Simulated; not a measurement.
# Mn2Er2Li2, r2SCAN +U: a self-consistent calculation at fixed positions

Program: an electronic-structure code (development build), plane waves with its own PAW datasets. The cell is a known structure type with other elements put in, at an estimated volume. It was generated, and needn't be a real material.

## Input

Lengths are in Å, energies in eV and positions fractional. Keys for the starting density, mixing and convergence are left out.

```yaml
crystal:
  lattice:
    - [4.40852977, 0.0, 0.0]
    - [0.0, 4.40852977, 0.0]
    - [0.0, 0.0, 6.38993767]
  atoms:
    - { symbol: Mn, position: [0.0, 0.0, 0.0], spin: 4.5 }
    - { symbol: Mn, position: [0.5, 0.5, 0.0], spin: 4.5 }
    - { symbol: Er, position: [0.0, 0.5, 0.758], spin: 3.0 }
    - { symbol: Er, position: [0.5, 0.0, 0.242], spin: 3.0 }
    - { symbol: Li, position: [0.0, 0.0, 0.5], spin: 0.0 }
    - { symbol: Li, position: [0.5, 0.5, 0.5], spin: 0.0 }
kpoints:
  mp_grid: { grid: [4, 4, 3], shift: [0.0, 0.0, 0.0] }
magnetization:
  spin_polarized: true
scf:
  occupations: { method: fermi_dirac }
hamiltonian:
  pseudopotentials: { kind: paw }
  xc: r2scan
  hubbard:
    projectors: all-electron-ortho-atomic
    sites:
      - { species: Er, l: f, u_eff: 6.27 }
      - { species: Mn, l: d, u_eff: 2.69 }
basis:
  ecutwfc: 500
```

## Result

- Free energy: -32409.5642 eV per cell, -5401.5940 eV per atom (its zero depends on the PAW datasets)
- Energy extrapolated to zero smearing: -32409.5165 eV per cell
- Valence electrons: 80
- k-points at the start of the run: 26 (the crystal's symmetry wasn't imposed)
- Spin: collinear
- Total spin moment of the cell: about 0.1 μB

Electrons near each atom are the smooth valence density's integral over a sphere (radii in Å: Mn 1.40, Er 1.40, Li 1.40). The spheres may overlap, only waves up to 11 Å⁻¹ are summed, and the values aren't ionic charges. The spin moments are the program's own, from other spheres that don't overlap.

| Atom | Electrons | Spin moment, μB |
|---|---|---|
| Mn 1 | 14.26 | 3.98 |
| Mn 2 | 14.26 | 3.98 |
| Er 3 | 20.06 | -3.32 |
| Er 4 | 20.06 | -3.32 |
| Li 5 | 2.84 | -0.15 |
| Li 6 | 2.84 | -0.15 |

Long-wave Fourier components of the smooth valence density, as its integral over the cell times exp(-iG·r), in electrons:

| h k l | d, Å | Re | Im |
|---|---|---|---|
| 0 0 1 | 6.390 | 24.2 | 0.00 |
| 0 1 1 | 3.629 | 0.00 | -31.8 |
| 0 1 -1 | 3.629 | 0.00 | 31.8 |
| 1 0 1 | 3.629 | 0.00 | 31.8 |
| 1 0 -1 | 3.629 | 0.00 | -31.8 |
| 0 0 2 | 3.195 | -4.53 | 0.00 |
| 1 1 0 | 3.117 | -4.63 | 0.00 |
| 1 -1 0 | 3.117 | -4.63 | 0.00 |
| 1 1 1 | 2.802 | 14.8 | 0.00 |
| 1 1 -1 | 2.802 | 14.8 | 0.00 |
| 1 -1 1 | 2.802 | 14.8 | 0.00 |
| 1 -1 -1 | 2.802 | 14.8 | 0.00 |
| 0 1 2 | 2.587 | 0.00 | -2.66 |
| 0 1 -2 | 2.587 | 0.00 | 2.66 |

This state isn't known to be the ground state. An open f shell has many self-consistent states, and a run often ends in a higher one.
